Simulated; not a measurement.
# Cd3V, a composed functional: a self-consistent calculation at fixed positions

Program: an electronic-structure code (development build), plane waves with its own PAW datasets. The cell is a known structure type with other elements put in, then strained and with its atoms displaced. It was generated, and needn't be a real material.

## Input

Lengths are in Å, energies in eV and positions fractional. Keys for the starting density, mixing and convergence are left out.

```yaml
crystal:
  lattice:
    - [4.194968, -0.00278, 0.0067]
    - [-0.00278, 4.239785, 0.040367]
    - [0.0067, 0.040367, 4.215752]
  atoms:
    - { symbol: Cd, position: [0.042299, 0.443218, 0.525882], spin: 0.0 }
    - { symbol: Cd, position: [0.435597, 0.994592, 0.546605], spin: 0.0 }
    - { symbol: Cd, position: [0.516886, 0.498933, 0.985006], spin: 0.0 }
    - { symbol: V, position: [0.057729, 0.015395, 0.982272], spin: 2.0 }
kpoints:
  mp_grid: { grid: [4, 4, 4], shift: [0, 0, 0] }
magnetization:
  spin_polarized: true
scf:
  occupations: { method: fermi_dirac }
hamiltonian:
  pseudopotentials: { kind: paw }
  xc: { preset: r2scan0, exx: 0.062 }
basis:
  ecutwfc: 500
```

## Result

- Free energy: -27718.9486 eV per cell, -6929.7372 eV per atom (its zero depends on the PAW datasets)
- Energy extrapolated to zero smearing: -27718.9279 eV per cell
- Valence electrons: 73
- k-points at the start of the run: 36
- Spin: collinear
- Total spin moment of the cell: about 3.2 μB

Electrons near each atom are the smooth valence density's integral over a sphere (radii in Å: Cd 1.40, V 1.40). The spheres may overlap, only waves up to 11 Å⁻¹ are summed, and the values aren't ionic charges. The spin moments are the program's own, from other spheres that don't overlap.

| Atom | Electrons | Spin moment, μB |
|---|---|---|
| Cd 1 | 19.00 | 0.01 |
| Cd 2 | 19.06 | 0.02 |
| Cd 3 | 18.91 | 0.01 |
| V 4 | 12.08 | 2.55 |

Long-wave Fourier components of the smooth valence density, as its integral over the cell times exp(-iG·r), in electrons:

| h k l | d, Å | Re | Im |
|---|---|---|---|
| 0 1 0 | 4.239 | -4.94 | -6.21 |
| 0 0 1 | 4.215 | -5.11 | 9.93 |
| 1 0 0 | 4.195 | -5.72 | -12.5 |
| 0 1 1 | 3.018 | -4.87 | 4.85 |
| 1 -1 0 | 2.984 | -2.03 | -0.75 |
| 1 1 0 | 2.980 | -4.71 | -12.0 |
| 1 0 1 | 2.978 | -4.24 | 5.16 |
| 1 0 -1 | 2.969 | -8.83 | 8.81 |
| 0 1 -1 | 2.961 | -6.27 | 1.76 |
| 1 1 1 | 2.451 | 40.9 | -1.64 |
| 1 -1 -1 | 2.448 | 37.0 | -3.01 |
| 1 -1 1 | 2.423 | 37.5 | -8.41 |
| 1 1 -1 | 2.415 | 36.3 | 4.41 |
| 0 2 0 | 2.120 | 33.2 | 6.05 |

This state isn't known to be the ground state.
